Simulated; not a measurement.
# La3Mg3In3, r2SCAN: a self-consistent calculation at fixed positions

Program: an electronic-structure code (development build), plane waves with its own PAW datasets. The cell is a known structure type with other elements put in, then strained and with its atoms displaced. It was generated, and needn't be a real material.

## Input

Lengths are in Å, energies in eV and positions fractional. Keys for the starting density, mixing and convergence are left out.

```yaml
crystal:
  lattice:
    - [7.607234, 0.028952, -0.024164]
    - [-3.778543, 6.580937, -0.005005]
    - [-0.014779, -0.012067, 4.634162]
  atoms:
    - { symbol: La, position: [0.421777, 0.994535, 0.997113] }
    - { symbol: La, position: [0.582354, 0.575204, 0.021936] }
    - { symbol: La, position: [0.006717, 0.431261, 0.998358] }
    - { symbol: Mg, position: [0.749133, 0.002814, 0.52215] }
    - { symbol: Mg, position: [0.242577, 0.232478, 0.489012] }
    - { symbol: Mg, position: [0.991877, 0.744418, 0.479667] }
    - { symbol: In, position: [0.016391, 0.014807, 0.014902] }
    - { symbol: In, position: [0.660635, 0.332043, 0.490492] }
    - { symbol: In, position: [0.322731, 0.667451, 0.504397] }
kpoints:
  mp_grid: { grid: [3, 3, 4], shift: [0.5, 0.5, 0.0] }
magnetization:
  spin_polarized: false
scf:
  occupations: { method: cold, width: 0.0195 }
  lower_state_search: "off"
hamiltonian:
  pseudopotentials: { kind: paw }
  xc: r2scan
basis:
  ecutwfc: 500
```

## Result

- Free energy: -41412.7576 eV per cell, -4601.4175 eV per atom (its zero depends on the PAW datasets)
- Energy extrapolated to zero smearing: -41412.7576 eV per cell
- Valence electrons: 102
- k-points at the start of the run: 19
- Spin: not polarised

Electrons near each atom are the smooth valence density's integral over a sphere (radii in Å: La 1.40, Mg 1.40, In 1.40). The spheres may overlap, only waves up to 11 Å⁻¹ are summed, and the values aren't ionic charges.

| Atom | Electrons |
|---|---|
| La 1 | 8.23 |
| La 2 | 8.21 |
| La 3 | 8.23 |
| Mg 4 | 8.94 |
| Mg 5 | 8.99 |
| Mg 6 | 8.99 |
| In 7 | 11.67 |
| In 8 | 11.74 |
| In 9 | 11.74 |

Long-wave Fourier components of the smooth valence density, as its integral over the cell times exp(-iG·r), in electrons:

| h k l | d, Å | Re | Im |
|---|---|---|---|
| 1 0 0 | 6.611 | 3.13 | -1.47 |
| 0 1 0 | 6.595 | 2.87 | -0.58 |
| 1 -1 0 | 6.568 | 1.73 | -1.55 |
| 0 0 1 | 4.634 | -14.6 | -2.54 |
| 1 1 0 | 3.819 | 12.1 | 4.00 |
| 1 0 -1 | 3.809 | 6.28 | 0.11 |
| 2 -1 0 | 3.804 | 13.6 | -4.75 |
| 0 1 -1 | 3.801 | 5.29 | -1.44 |
| 1 -2 0 | 3.794 | 13.9 | 8.35 |
| 1 -1 -1 | 3.792 | 9.17 | 2.95 |
| 0 1 1 | 3.783 | 5.40 | 0.77 |
| 1 -1 1 | 3.781 | 3.46 | -1.50 |
| 1 0 1 | 3.780 | 5.15 | -2.00 |
| 2 0 0 | 3.306 | 1.47 | -3.13 |

This state isn't known to be the ground state.
